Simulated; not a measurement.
# O4Na2Mn2, PBE +U: a self-consistent calculation at fixed positions

Program: an electronic-structure code (development build), plane waves with its own PAW datasets. The cell is strained, with displaced atoms. It was generated, and needn't be a real material.

## Input

Lengths are in Å, energies in eV and positions fractional. Keys for the starting density, mixing and convergence are left out.

```yaml
crystal:
  lattice:
    - [2.917049, 0.054752, -0.004378]
    - [0.121377, 6.244288, 0.033872]
    - [-0.007328, 0.025572, 4.820119]
  atoms:
    - { symbol: O, position: [0.271934, 0.181736, 0.730983] }
    - { symbol: O, position: [0.756811, 0.821917, 0.257889] }
    - { symbol: Na, position: [0.257033, 0.123064, 0.260076] }
    - { symbol: Na, position: [0.792063, 0.85934, 0.745884] }
    - { symbol: O, position: [0.286951, 0.578034, 0.760419] }
    - { symbol: O, position: [0.771289, 0.427302, 0.239087] }
    - { symbol: Mn, position: [0.232457, 0.610568, 0.270508], spin: 4.5, spin_axis: [1.0, 0.0, 0.0] }
    - { symbol: Mn, position: [0.724449, 0.376646, 0.748915], spin: 4.5, spin_axis: [-0.5, 0.86602, 0.0] }
kpoints:
  mp_grid: { grid: [6, 3, 4], shift: [0.0, 0.5, 0.5] }
magnetization:
  noncollinear: true
  spin_orbit: false
scf:
  occupations: { method: fermi_dirac }
hamiltonian:
  pseudopotentials: { kind: paw }
  xc: pbe
  hubbard:
    projectors: all-electron-ortho-atomic
    sites: [{ species: Mn, l: d, u_eff: 6.65 }]
basis:
  ecutwfc: 420
```

## Result

- Free energy: -13037.7588 eV per cell, -1629.7198 eV per atom (its zero depends on the PAW datasets)
- Energy extrapolated to zero smearing: -13037.7588 eV per cell
- Valence electrons: 72
- k-points at the start of the run: 72
- Spin: spinor wavefunctions
- Total spin moment of the cell: about (0.0, 0.0, 0.0) μB

Electrons near each atom are the smooth valence density's integral over a sphere (radii in Å: O 0.95, Na 1.40, Mn 1.40). The spheres may overlap, only waves up to 11 Å⁻¹ are summed, and the values aren't ionic charges. The spin moments are the program's own, under a smooth weight round each atom that overlaps its neighbours', so an atom can show some of a neighbour's spin and they needn't add up to the total.

| Atom | Electrons | Spin moment (x, y, z), μB |
|---|---|---|
| O 1 | 5.75 | -0.31, 0.18, 0.00 |
| O 2 | 5.71 | 0.21, -0.12, 0.00 |
| Na 3 | 8.50 | -0.01, 0.01, 0.00 |
| Na 4 | 8.52 | 0.01, 0.00, 0.00 |
| O 5 | 5.79 | -0.21, 0.12, 0.00 |
| O 6 | 5.80 | 0.28, -0.16, 0.00 |
| Mn 7 | 15.19 | 3.17, -1.83, 0.00 |
| Mn 8 | 15.29 | -3.15, 1.80, 0.00 |

Eigenvalues of the Hubbard occupation matrices (spin and orbital together):

- Mn 7 3d: 0.05 0.06 0.07 0.10 0.25 0.54 0.98 1.00 1.00 1.00
- Mn 8 3d: 0.05 0.07 0.08 0.09 0.26 0.53 0.98 1.00 1.00 1.00

Long-wave Fourier components of the smooth valence density, as the integral over the cell of the density times exp(-iG·r), in electrons:

| h k l | d, Å | Re | Im |
|---|---|---|---|
| 0 1 0 | 6.241 | -14.1 | -0.05 |
| 0 0 1 | 4.820 | -2.59 | 0.08 |
| 0 1 1 | 3.835 | 9.04 | -0.46 |
| 0 1 -1 | 3.795 | -9.48 | -0.28 |
| 0 2 0 | 3.120 | 0.40 | 0.00 |
| 1 0 0 | 2.915 | 0.07 | -0.17 |
| 1 1 0 | 2.681 | 0.94 | 3.06 |
| 0 2 1 | 2.632 | -17.4 | -1.66 |
| 0 2 -1 | 2.607 | 18.5 | 4.77 |
| 1 -1 0 | 2.603 | 1.69 | -3.27 |
| 1 0 -1 | 2.498 | 14.3 | 4.36 |
| 1 0 1 | 2.491 | -14.5 | -1.12 |
| 0 0 2 | 2.410 | -44.3 | 2.04 |
| 1 1 1 | 2.345 | 0.46 | 3.30 |

This state isn't known to be the ground state.
